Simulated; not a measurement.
# ClBi2O4Yb, PBEsol: a self-consistent calculation at fixed positions

Program: an electronic-structure code (development build), plane waves with its own PAW datasets. The cell is strained, with displaced atoms. It was generated, and needn't be a real material.

## Input

Lengths are in Å, energies in eV and positions fractional. Keys for the starting density, mixing and convergence are left out.

```yaml
crystal:
  lattice:
    - [3.851717, -0.002656, 0.005021]
    - [-0.002656, 3.881366, 0.01222]
    - [0.011619, 0.028278, 8.988264]
  atoms:
    - { symbol: Cl, position: [0.016978, 0.970235, 0.47488] }
    - { symbol: Bi, position: [0.524442, 0.484754, 0.703625] }
    - { symbol: Bi, position: [0.562087, 0.563772, 0.269436] }
    - { symbol: O, position: [0.53615, 0.946519, 0.877663] }
    - { symbol: O, position: [0.973707, 0.497502, 0.848563] }
    - { symbol: O, position: [0.5314, 0.987523, 0.147144] }
    - { symbol: O, position: [0.01203, 0.53431, 0.154274] }
    - { symbol: Yb, position: [0.086869, 0.960533, 0.997835], spin: 1.0 }
kpoints:
  mp_grid: { grid: [5, 5, 2], shift: [0.0, 0.0, 0.5] }
magnetization:
  spin_polarized: true
  magnetic_field: 4.44
scf:
  occupations: { method: cold, width: 0.0147 }
hamiltonian:
  pseudopotentials: { kind: paw }
  xc: pbesol
basis:
  ecutwfc: 420
```

## Result

- Free energy: -41467.5184 eV per cell, -5183.4398 eV per atom (its zero depends on the PAW datasets)
- Energy extrapolated to zero smearing: -41467.5184 eV per cell
- Valence electrons: 85
- k-points at the start of the run: 25
- Spin: collinear
- Total spin moment of the cell: about 1.0 μB

Electrons near each atom are the smooth valence density's integral over a sphere (radii in Å: Cl 1.28, Bi 1.40, O 0.95, Yb 1.40). The spheres may overlap, only waves up to 11 Å⁻¹ are summed, and the values aren't ionic charges. The spin moments are the program's own, from other spheres that don't overlap.

| Atom | Electrons | Spin moment, μB |
|---|---|---|
| Cl 1 | 6.16 | 0.00 |
| Bi 2 | 12.58 | 0.00 |
| Bi 3 | 13.02 | 0.00 |
| O 4 | 5.62 | 0.07 |
| O 5 | 5.61 | 0.04 |
| O 6 | 5.74 | 0.05 |
| O 7 | 5.73 | 0.02 |
| Yb 8 | 22.29 | 0.81 |

Long-wave Fourier components of the smooth valence density, as its integral over the cell times exp(-iG·r), in electrons:

| h k l | d, Å | Re | Im |
|---|---|---|---|
| 0 0 1 | 8.988 | 25.1 | -1.90 |
| 0 0 2 | 4.494 | 0.22 | -0.81 |
| 0 1 0 | 3.881 | 3.73 | 11.4 |
| 1 0 0 | 3.852 | 2.06 | -2.37 |
| 0 1 1 | 3.571 | 22.2 | 3.93 |
| 0 1 -1 | 3.555 | 13.1 | 6.86 |
| 1 0 1 | 3.544 | 15.2 | -8.23 |
| 1 0 -1 | 3.537 | 12.8 | -7.72 |
| 0 0 3 | 2.996 | 6.08 | 3.31 |
| 0 1 2 | 2.947 | 32.4 | 5.64 |
| 0 1 -2 | 2.928 | 35.4 | -1.70 |
| 1 0 2 | 2.928 | 27.2 | -9.10 |
| 1 0 -2 | 2.921 | 29.0 | -16.3 |
| 1 -1 0 | 2.736 | 11.7 | -11.4 |

This state isn't known to be the ground state.
